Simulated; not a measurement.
# Li4Sn2Au2, r2SCAN: a self-consistent calculation at fixed positions

Program: an electronic-structure code (development build), plane waves with its own PAW datasets. The cell is a crystal's, with a point defect. It was generated, and needn't be a real material.

## Input

Lengths are in Å, energies in eV and positions fractional. Keys for the starting density, mixing and convergence are left out.

```yaml
crystal:
  lattice:
    - [-3.201005, 6.202421, 3.165525]
    - [3.311261, -0.053104, 3.381988]
    - [3.263178, 3.134807, -0.005021]
  atoms:
    - { symbol: Li, position: [0.00942, 0.035111, 0.950967] }
    - { symbol: Sn, position: [0.504278, 0.488264, 0.054806] }
    - { symbol: Li, position: [0.287798, 0.742379, 0.458887] }
    - { symbol: Li, position: [0.745353, 0.360536, 0.448158] }
    - { symbol: Sn, position: [0.19411, 0.367058, 0.249201] }
    - { symbol: Li, position: [0.628538, 0.854712, 0.223416] }
    - { symbol: Au, position: [0.363367, 0.174221, 0.730298] }
    - { symbol: Au, position: [0.882065, 0.560006, 0.808712] }
kpoints:
  mp_grid: { grid: [3, 5, 5], shift: [0.0, 0.5, 0.5] }
magnetization:
  spin_polarized: false
scf:
  occupations: { method: cold, width: 0.0743 }
  lower_state_search: "off"
hamiltonian:
  pseudopotentials: { kind: paw }
  xc: r2scan
basis:
  ecutwfc: 500
```

## Result

- Free energy: -39223.9518 eV per cell, -4902.9940 eV per atom (its zero depends on the PAW datasets)
- Energy extrapolated to zero smearing: -39223.9501 eV per cell
- Valence electrons: 78
- k-points at the start of the run: 38
- Spin: not polarised

Electrons near each atom are the smooth valence density's integral over a sphere (radii in Å: Li 1.40, Sn 1.40, Au 1.40). The spheres may overlap, only waves up to 11 Å⁻¹ are summed, and the values aren't ionic charges.

| Atom | Electrons |
|---|---|
| Li 1 | 2.87 |
| Sn 2 | 12.76 |
| Li 3 | 3.01 |
| Li 4 | 2.87 |
| Sn 5 | 12.64 |
| Li 6 | 2.77 |
| Au 7 | 18.09 |
| Au 8 | 17.86 |

Long-wave Fourier components of the smooth valence density, as the integral over the cell of the density times exp(-iG·r), in electrons:

| h k l | d, Å | Re | Im |
|---|---|---|---|
| 1 0 0 | 7.307 | -6.53 | -11.0 |
| 0 1 0 | 4.057 | -21.8 | -14.1 |
| 0 1 1 | 3.946 | -9.51 | 6.06 |
| 1 0 1 | 3.837 | -7.77 | 7.81 |
| 1 -1 0 | 3.816 | 12.1 | -16.3 |
| 0 0 1 | 3.746 | 10.8 | 11.2 |
| 1 1 1 | 3.734 | 8.63 | -18.9 |
| 2 0 0 | 3.653 | -0.41 | 18.8 |
| 1 1 0 | 3.328 | -20.2 | -0.23 |
| 1 -1 -1 | 3.259 | -20.4 | 4.12 |
| 2 0 1 | 3.130 | -16.7 | 5.70 |
| 1 0 -1 | 2.988 | 3.10 | 1.91 |
| 2 -1 0 | 2.961 | -5.20 | -8.06 |
| 2 1 1 | 2.927 | 1.02 | 0.69 |

This state isn't known to be the ground state.
